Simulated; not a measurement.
# Lu4As4Te4, PBE: a self-consistent calculation at fixed positions

Program: an electronic-structure code (development build), plane waves with its own PAW datasets. The cell is a known structure type with other elements put in, then strained and with its atoms displaced. It was generated, and needn't be a real material.

## Input

Lengths are in Å, energies in eV and positions fractional. Keys for the starting density, mixing and convergence are left out.

```yaml
crystal:
  lattice:
    - [7.632874, 0.038883, -0.014417]
    - [0.020923, 4.136207, 0.010787]
    - [-0.018883, 0.026257, 9.957832]
  atoms:
    - { symbol: Lu, position: [0.186332, 0.214874, 0.366286] }
    - { symbol: Lu, position: [0.268471, 0.739444, 0.865232] }
    - { symbol: Lu, position: [0.770354, 0.208741, 0.1703] }
    - { symbol: Lu, position: [0.7882, 0.818593, 0.685784] }
    - { symbol: As, position: [0.106012, 0.268551, 0.039257] }
    - { symbol: As, position: [0.427057, 0.694321, 0.556473] }
    - { symbol: As, position: [0.583439, 0.256821, 0.446897] }
    - { symbol: As, position: [0.906407, 0.734668, 0.945995] }
    - { symbol: Te, position: [0.081354, 0.214831, 0.621936] }
    - { symbol: Te, position: [0.444727, 0.768358, 0.163032] }
    - { symbol: Te, position: [0.575915, 0.22625, 0.820124] }
    - { symbol: Te, position: [0.865231, 0.753544, 0.369257] }
kpoints:
  mp_grid: { grid: [3, 4, 2], shift: [0.0, 0.0, 0.5] }
magnetization:
  spin_polarized: false
scf:
  occupations: { method: fermi_dirac }
  lower_state_search: "off"
hamiltonian:
  pseudopotentials: { kind: paw }
  xc: pbe
basis:
  ecutwfc: 420
```

## Result

- Free energy: -106283.2774 eV per cell, -8856.9398 eV per atom (its zero depends on the PAW datasets)
- Energy extrapolated to zero smearing: -106283.2479 eV per cell
- Valence electrons: 224
- k-points at the start of the run: 12
- Spin: not polarised

Electrons near each atom are the smooth valence density's integral over a sphere (radii in Å: Lu 1.40, As 1.40, Te 1.40). The spheres may overlap, only waves up to 11 Å⁻¹ are summed, and the values aren't ionic charges.

| Atom | Electrons |
|---|---|
| Lu 1 | 22.80 |
| Lu 2 | 22.74 |
| Lu 3 | 22.82 |
| Lu 4 | 22.93 |
| As 5 | 13.97 |
| As 6 | 13.96 |
| As 7 | 13.98 |
| As 8 | 14.02 |
| Te 9 | 14.28 |
| Te 10 | 14.09 |
| Te 11 | 14.24 |
| Te 12 | 14.26 |

Long-wave Fourier components of the smooth valence density, as its integral over the cell times exp(-iG·r), in electrons:

| h k l | d, Å | Re | Im |
|---|---|---|---|
| 0 0 1 | 9.958 | -4.49 | 2.85 |
| 1 0 0 | 7.633 | 8.48 | 6.59 |
| 1 0 -1 | 6.069 | 4.85 | 1.01 |
| 1 0 1 | 6.047 | 10.8 | -6.10 |
| 0 0 2 | 4.979 | -4.78 | 8.85 |
| 1 0 -2 | 4.177 | -25.3 | -24.5 |
| 1 0 2 | 4.163 | 37.6 | -21.4 |
| 0 1 0 | 4.136 | 15.5 | -1.04 |
| 0 1 1 | 3.827 | -42.8 | 11.0 |
| 2 0 0 | 3.816 | -28.3 | 2.59 |
| 0 1 -1 | 3.812 | 36.3 | 11.6 |
| 1 1 0 | 3.652 | 1.44 | 1.51 |
| 1 -1 0 | 3.621 | 10.2 | 20.4 |
| 2 0 -1 | 3.568 | -5.59 | 8.55 |

This state isn't known to be the ground state.
